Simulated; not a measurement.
# K2Cd2In2, RPBE: a self-consistent calculation at fixed positions

Program: an electronic-structure code (development build), plane waves with its own PAW datasets. The cell is a known structure type with other elements put in, at an estimated volume. It was generated, and needn't be a real material.

## Input

Lengths are in Å, energies in eV and positions fractional. Keys for the starting density, mixing and convergence are left out.

```yaml
crystal:
  lattice:
    - [4.632904, 0.0, 0.0]
    - [-2.316452, 4.012217, 0.0]
    - [0.0, 0.0, 10.714865]
  atoms:
    - { symbol: K, position: [0.0, 0.0, 0.0] }
    - { symbol: K, position: [0.0, 0.0, 0.5] }
    - { symbol: Cd, position: [0.3333, 0.6667, 0.75] }
    - { symbol: Cd, position: [0.6666, 0.3333, 0.25] }
    - { symbol: In, position: [0.3333, 0.6667, 0.25] }
    - { symbol: In, position: [0.6666, 0.3333, 0.75] }
kpoints:
  mp_grid: { grid: [5, 5, 2], shift: [0.0, 0.0, 0.0] }
magnetization:
  spin_polarized: false
scf:
  occupations: { method: fermi_dirac, width: 0.0237 }
  lower_state_search: "off"
hamiltonian:
  pseudopotentials: { kind: paw }
  xc: rpbe
basis:
  ecutwfc: 420
```

## Result

- Free energy: -30821.5732 eV per cell, -5136.9289 eV per atom (its zero depends on the PAW datasets)
- Energy extrapolated to zero smearing: -30821.5686 eV per cell
- Valence electrons: 84
- k-points at the start of the run: 18
- Spin: not polarised

Electrons near each atom are the smooth valence density's integral over a sphere (radii in Å: K 1.40, Cd 1.40, In 1.40). The spheres may overlap, only waves up to 11 Å⁻¹ are summed, and the values aren't ionic charges.

| Atom | Electrons |
|---|---|
| K 1 | 7.84 |
| K 2 | 7.84 |
| Cd 3 | 18.88 |
| Cd 4 | 18.88 |
| In 5 | 11.55 |
| In 6 | 11.55 |

Long-wave Fourier components of the smooth valence density, as its integral over the cell times exp(-iG·r), in electrons:

| h k l | d, Å | Re | Im |
|---|---|---|---|
| 0 0 2 | 5.357 | -42.1 | 0.00 |
| 0 1 0 | 4.012 | -12.6 | 0.00 |
| 1 0 0 | 4.012 | -12.6 | -0.01 |
| 1 -1 0 | 4.012 | -12.6 | -0.01 |
| 0 1 1 | 3.757 | -11.0 | 0.00 |
| 0 1 -1 | 3.757 | 11.0 | 0.00 |
| 1 0 1 | 3.757 | 11.0 | 0.00 |
| 1 0 -1 | 3.757 | -11.0 | 0.00 |
| 1 -1 1 | 3.757 | -11.0 | 0.00 |
| 1 -1 -1 | 3.757 | 11.0 | 0.00 |
| 0 1 2 | 3.212 | 32.6 | 0.00 |
| 0 1 -2 | 3.212 | 32.6 | 0.00 |
| 1 0 2 | 3.212 | 32.7 | 0.01 |
| 1 0 -2 | 3.212 | 32.7 | 0.01 |

This state isn't known to be the ground state.
